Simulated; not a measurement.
# As2Rb2H4O8, a composed functional: a self-consistent calculation at fixed positions

Program: an electronic-structure code (development build), plane waves with its own PAW datasets. The cell is a known structure type with other elements put in, at an estimated volume, with no exact symmetry. It was generated, and needn't be a real material.

## Input

Lengths are in Å, energies in eV and positions fractional. Keys for the starting density, mixing and convergence are left out.

```yaml
crystal:
  lattice:
    - [0.02014235, 5.55545475, 3.89316087]
    - [0.08178112, -5.56711809, 3.90961558]
    - [5.68964165, -0.02613453, -3.82681694]
  atoms:
    - { symbol: As, position: [0.00269, 0.003684, 0.009389] }
    - { symbol: As, position: [0.72376, 0.24332, 0.481002] }
    - { symbol: Rb, position: [0.476692, 0.470489, 0.986556] }
    - { symbol: Rb, position: [0.233475, 0.745455, 0.496668] }
    - { symbol: H, position: [0.009331, 0.648247, 0.930686] }
    - { symbol: H, position: [0.725136, 0.100024, 0.101876] }
    - { symbol: H, position: [0.826956, 0.967013, 0.57914] }
    - { symbol: H, position: [0.393198, 0.253614, 0.420415] }
    - { symbol: O, position: [0.221552, 0.268721, 0.229045] }
    - { symbol: O, position: [0.022346, 0.950556, 0.759667] }
    - { symbol: O, position: [0.722853, 0.277959, 0.272974] }
    - { symbol: O, position: [0.005016, 0.448761, 0.721054] }
    - { symbol: O, position: [0.02346, 0.779894, 0.053229] }
    - { symbol: O, position: [0.707269, 0.960488, 0.946315] }
    - { symbol: O, position: [0.708641, 0.987847, 0.428192] }
    - { symbol: O, position: [0.529767, 0.283096, 0.552491] }
kpoints:
  mp_grid: { grid: [3, 3, 3], shift: [0.0, 0.5, 0.0] }
magnetization:
  spin_polarized: false
scf:
  occupations: { method: gaussian, width: 0.0131 }
  lower_state_search: "off"
hamiltonian:
  pseudopotentials: { kind: paw }
  xc: { exchange: { b88: 0.39, slater: 0.61 }, correlation: pbe }
basis:
  ecutwfc: 420
```

## Result

- Free energy: -20457.0520 eV per cell, -1278.5657 eV per atom (its zero depends on the PAW datasets)
- Energy extrapolated to zero smearing: -20457.0520 eV per cell
- Valence electrons: 100
- k-points at the start of the run: 14
- Spin: not polarised

Electrons near each atom are the smooth valence density's integral over a sphere (radii in Å: As 1.40, Rb 1.40, H 0.66, O 0.95). The spheres may overlap, only waves up to 11 Å⁻¹ are summed, and the values aren't ionic charges.

| Atom | Electrons |
|---|---|
| As 1 | 16.56 |
| As 2 | 18.03 |
| Rb 3 | 7.43 |
| Rb 4 | 7.43 |
| H 5 | 1.03 |
| H 6 | 0.78 |
| H 7 | 0.66 |
| H 8 | 1.07 |
| O 9 | 5.74 |
| O 10 | 5.70 |
| O 11 | 6.01 |
| O 12 | 5.67 |
| O 13 | 5.96 |
| O 14 | 5.73 |
| O 15 | 5.89 |
| O 16 | 6.03 |

Long-wave Fourier components of the smooth valence density, as its integral over the cell times exp(-iG·r), in electrons:

| h k l | d, Å | Re | Im |
|---|---|---|---|
| 0 0 1 | 5.739 | -0.49 | -2.47 |
| 0 1 0 | 5.653 | 16.5 | -17.4 |
| 1 0 0 | 5.611 | 13.5 | 15.6 |
| 1 -1 0 | 5.561 | -0.93 | -3.09 |
| 1 0 -1 | 5.540 | 15.7 | -17.1 |
| 0 1 -1 | 5.522 | 18.6 | 18.0 |
| 1 -1 -1 | 4.016 | 35.2 | 0.39 |
| 1 -1 1 | 3.972 | 36.2 | 3.31 |
| 1 1 -1 | 3.900 | -2.36 | 0.07 |
| 0 1 1 | 3.324 | -0.25 | 14.1 |
| 1 0 1 | 3.303 | 17.8 | -2.34 |
| 1 1 0 | 3.266 | 28.5 | 22.1 |
| 1 0 -2 | 3.260 | 3.57 | 17.7 |
| 0 1 -2 | 3.244 | 12.9 | -2.10 |

This state isn't known to be the ground state.
